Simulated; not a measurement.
# Cu2Bi4S8K2, r2SCAN: a self-consistent calculation at fixed positions

Program: an electronic-structure code (development build), plane waves with its own PAW datasets. The cell matches entry 1527007 of the Crystallography Open Database, at 1.023 times its volume per atom.

## Input

Lengths are in Å, energies in eV and positions fractional. Keys for the starting density, mixing and convergence are left out.

```yaml
crystal:
  lattice:
    - [4.057364, 0.0, 0.0]
    - [2.028682, -6.936397, 0.0]
    - [0.0, 0.0, -14.365444]
  atoms:
    - { symbol: Cu, position: [0.1484, 0.7032, 0.5202] }
    - { symbol: Cu, position: [0.8516, 0.2968, 0.0202] }
    - { symbol: Bi, position: [0.38567, 0.22866, 0.82351] }
    - { symbol: Bi, position: [0.61433, 0.77134, 0.32351] }
    - { symbol: S, position: [0.2556, 0.4888, 0.368] }
    - { symbol: S, position: [0.7444, 0.5112, 0.868] }
    - { symbol: S, position: [0.2681, 0.4638, 0.637] }
    - { symbol: S, position: [0.7319, 0.5362, 0.137] }
    - { symbol: Bi, position: [0.65449, 0.69102, 0.70689] }
    - { symbol: Bi, position: [0.34551, 0.30898, 0.20689] }
    - { symbol: S, position: [0.0168, 0.9664, 0.7745] }
    - { symbol: S, position: [0.9832, 0.0336, 0.2745] }
    - { symbol: K, position: [0.1122, 0.7756, 0.9955] }
    - { symbol: K, position: [0.8878, 0.2244, 0.4955] }
    - { symbol: S, position: [0.4318, 0.1364, 0.0001] }
    - { symbol: S, position: [0.5682, 0.8636, 0.5001] }
kpoints:
  mp_grid: { grid: [5, 3, 2], shift: [0.0, 0.5, 0.0] }
magnetization:
  spin_polarized: false
scf:
  occupations: { method: fermi_dirac, width: 0.1101 }
  lower_state_search: "off"
hamiltonian:
  pseudopotentials: { kind: paw }
  xc: r2scan
basis:
  ecutwfc: 500
```

## Result

- Free energy: -73248.4787 eV per cell, -4578.0299 eV per atom (its zero depends on the PAW datasets)
- Energy extrapolated to zero smearing: -73248.4734 eV per cell
- Valence electrons: 164
- k-points at the start of the run: 16
- Spin: not polarised

Electrons near each atom are the smooth valence density's integral over a sphere (radii in Å: Cu 1.40, Bi 1.40, S 1.32, K 1.40). The spheres may overlap, only waves up to 11 Å⁻¹ are summed, and the values aren't ionic charges.

| Atom | Electrons |
|---|---|
| Cu 1 | 18.57 |
| Cu 2 | 18.57 |
| Bi 3 | 12.60 |
| Bi 4 | 12.60 |
| S 5 | 5.31 |
| S 6 | 5.31 |
| S 7 | 5.32 |
| S 8 | 5.32 |
| Bi 9 | 12.60 |
| Bi 10 | 12.60 |
| S 11 | 5.27 |
| S 12 | 5.27 |
| K 13 | 7.83 |
| K 14 | 7.83 |
| S 15 | 5.39 |
| S 16 | 5.39 |

Long-wave Fourier components of the smooth valence density, as its integral over the cell times exp(-iG·r), in electrons:

| h k l | d, Å | Re | Im |
|---|---|---|---|
| 0 0 2 | 7.183 | 10.6 | 2.47 |
| 0 1 0 | 6.936 | -17.2 | 0.00 |
| 0 1 1 | 6.246 | -5.89 | -41.3 |
| 0 1 -1 | 6.246 | 5.89 | -41.3 |
| 0 1 2 | 4.990 | -2.50 | 11.7 |
| 0 1 -2 | 4.990 | -2.50 | -11.7 |
| 0 1 3 | 3.941 | -1.58 | 7.75 |
| 0 1 -3 | 3.941 | 1.58 | 7.75 |
| 1 0 0 | 3.894 | 2.22 | 0.00 |
| 1 1 0 | 3.894 | 2.22 | 0.00 |
| 1 0 1 | 3.759 | 0.44 | 14.1 |
| 1 0 -1 | 3.759 | -0.44 | 14.1 |
| 1 1 1 | 3.759 | -0.44 | -14.1 |
| 1 1 -1 | 3.759 | 0.44 | -14.1 |

This state isn't known to be the ground state.
